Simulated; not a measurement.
# Fe7Mo6, PBE: a self-consistent calculation at fixed positions

Program: an electronic-structure code (development build), plane waves with its own PAW datasets. The cell is a known structure type with other elements put in, at an estimated volume. It was generated, and needn't be a real material.

## Input

Lengths are in Å, energies in eV and positions fractional. Keys for the starting density, mixing and convergence are left out.

```yaml
crystal:
  lattice:
    - [2.369099, 4.103396, 0.0]
    - [-2.369099, 4.103396, 0.0]
    - [0.0, -2.735597, 8.495651]
  atoms:
    - { symbol: Fe, position: [0.0895, 0.0895, 0.7686] }
    - { symbol: Fe, position: [0.5896, 0.0895, 0.7686] }
    - { symbol: Fe, position: [0.0895, 0.5896, 0.7686] }
    - { symbol: Fe, position: [0.4104, 0.9105, 0.2314] }
    - { symbol: Fe, position: [0.9105, 0.9105, 0.2314] }
    - { symbol: Fe, position: [0.9105, 0.4104, 0.2314] }
    - { symbol: Mo, position: [0.1655, 0.1655, 0.4965] }
    - { symbol: Mo, position: [0.8345, 0.8345, 0.5035] }
    - { symbol: Fe, position: [0.0, 0.0, 0.0] }
    - { symbol: Mo, position: [0.4518, 0.4518, 0.3554] }
    - { symbol: Mo, position: [0.5482, 0.5482, 0.6446] }
    - { symbol: Mo, position: [0.3483, 0.3483, 0.0449] }
    - { symbol: Mo, position: [0.6517, 0.6517, 0.9551] }
kpoints:
  mp_grid: { grid: [5, 5, 2], shift: [0.0, 0.0, 0.0] }
magnetization:
  spin_polarized: false
scf:
  occupations: { method: gaussian, width: 0.2425 }
  lower_state_search: "off"
hamiltonian:
  pseudopotentials: { kind: paw }
  xc: pbe
basis:
  ecutwfc: 420
```

## Result

- Free energy: -61099.5640 eV per cell, -4699.9665 eV per atom (its zero depends on the PAW datasets)
- Energy extrapolated to zero smearing: -61099.2632 eV per cell
- Valence electrons: 196
- k-points at the start of the run: 18
- Spin: not polarised

Electrons near each atom are the smooth valence density's integral over a sphere (radii in Å: Fe 1.40, Mo 1.40). The spheres may overlap, only waves up to 11 Å⁻¹ are summed, and the values aren't ionic charges.

| Atom | Electrons |
|---|---|
| Fe 1 | 16.42 |
| Fe 2 | 16.42 |
| Fe 3 | 16.42 |
| Fe 4 | 16.42 |
| Fe 5 | 16.42 |
| Fe 6 | 16.42 |
| Mo 7 | 12.84 |
| Mo 8 | 12.84 |
| Fe 9 | 16.29 |
| Mo 10 | 13.02 |
| Mo 11 | 13.02 |
| Mo 12 | 12.72 |
| Mo 13 | 12.72 |

Long-wave Fourier components of the smooth valence density, as its integral over the cell times exp(-iG·r), in electrons:

| h k l | d, Å | Re | Im |
|---|---|---|---|
| 0 0 1 | 8.496 | 9.07 | 0.00 |
| 0 0 2 | 4.248 | -32.1 | 0.00 |
| 0 1 0 | 4.051 | 15.1 | 0.00 |
| 1 1 -1 | 4.051 | 15.1 | 0.00 |
| 1 0 0 | 4.051 | 15.1 | 0.00 |
| 0 1 -1 | 3.906 | 1.93 | 0.00 |
| 1 1 0 | 3.906 | 1.93 | 0.00 |
| 1 0 -1 | 3.906 | 1.93 | 0.00 |
| 0 1 1 | 3.450 | 11.0 | 0.00 |
| 1 1 -2 | 3.450 | 11.0 | 0.00 |
| 1 0 1 | 3.450 | 11.0 | 0.00 |
| 0 1 -2 | 3.196 | -4.73 | 0.00 |
| 1 1 1 | 3.196 | -4.73 | 0.00 |
| 1 0 -2 | 3.196 | -4.73 | 0.00 |

This state isn't known to be the ground state.
